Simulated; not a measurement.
# Se2O6Pb2, PBE: a self-consistent calculation at fixed positions

Program: an electronic-structure code (development build), plane waves with its own PAW datasets. The cell is strained, with displaced atoms. It was generated, and needn't be a real material.

## Input

Lengths are in Å, energies in eV and positions fractional. Keys for the starting density, mixing and convergence are left out.

```yaml
crystal:
  lattice:
    - [5.290327, -0.047236, 4.33105]
    - [-0.01814, 5.534443, -0.039755]
    - [-1.740124, -0.024362, 4.264141]
  atoms:
    - { symbol: Se, position: [0.337355, 0.744388, 0.578056] }
    - { symbol: Se, position: [0.662022, 0.256844, 0.401923] }
    - { symbol: O, position: [0.826908, 0.029223, 0.306753] }
    - { symbol: O, position: [0.176869, 0.529006, 0.693487] }
    - { symbol: O, position: [0.171069, 0.974944, 0.703859] }
    - { symbol: O, position: [0.820703, 0.469841, 0.309358] }
    - { symbol: Pb, position: [0.198659, 0.241504, 0.145823] }
    - { symbol: Pb, position: [0.808344, 0.747285, 0.859897] }
    - { symbol: O, position: [0.614851, 0.250631, 0.812115] }
    - { symbol: O, position: [0.377028, 0.754989, 0.18478] }
kpoints:
  mp_grid: { grid: [3, 3, 4], shift: [0.5, 0.0, 0.0] }
magnetization:
  spin_polarized: false
scf:
  occupations: { method: fermi_dirac }
  lower_state_search: "off"
hamiltonian:
  pseudopotentials: { kind: paw }
  xc: pbe
basis:
  ecutwfc: 420
```

## Result

- Free energy: -38149.9710 eV per cell, -3814.9971 eV per atom (its zero depends on the PAW datasets)
- Energy extrapolated to zero smearing: -38149.9710 eV per cell
- Valence electrons: 96
- k-points at the start of the run: 19
- Spin: not polarised

Electrons near each atom are the smooth valence density's integral over a sphere (radii in Å: Se 1.40, O 0.95, Pb 1.40). The spheres may overlap, only waves up to 11 Å⁻¹ are summed, and the values aren't ionic charges.

| Atom | Electrons |
|---|---|
| Se 1 | 17.10 |
| Se 2 | 17.17 |
| O 3 | 5.77 |
| O 4 | 5.86 |
| O 5 | 5.74 |
| O 6 | 5.91 |
| Pb 7 | 11.70 |
| Pb 8 | 11.69 |
| O 9 | 5.60 |
| O 10 | 5.65 |

Long-wave Fourier components of the smooth valence density, as its integral over the cell times exp(-iG·r), in electrons:

| h k l | d, Å | Re | Im |
|---|---|---|---|
| 1 0 0 | 6.534 | -5.14 | -0.35 |
| 0 1 0 | 5.534 | -0.46 | -0.18 |
| 0 0 1 | 4.402 | -12.3 | -1.37 |
| 1 0 1 | 4.280 | 17.0 | 1.31 |
| 1 -1 0 | 4.247 | -12.7 | -1.44 |
| 1 1 0 | 4.199 | 14.4 | -0.29 |
| 0 1 -1 | 3.457 | 20.9 | 0.13 |
| 0 1 1 | 3.433 | -18.1 | -0.76 |
| 1 -1 1 | 3.409 | 29.6 | -0.31 |
| 1 1 1 | 3.363 | -31.4 | -0.86 |
| 2 0 0 | 3.267 | -32.7 | 0.37 |
| 1 0 -1 | 3.236 | -0.34 | -0.51 |
| 2 0 1 | 3.095 | 9.25 | 1.20 |
| 2 -1 0 | 2.828 | 33.9 | -0.05 |

This state isn't known to be the ground state.
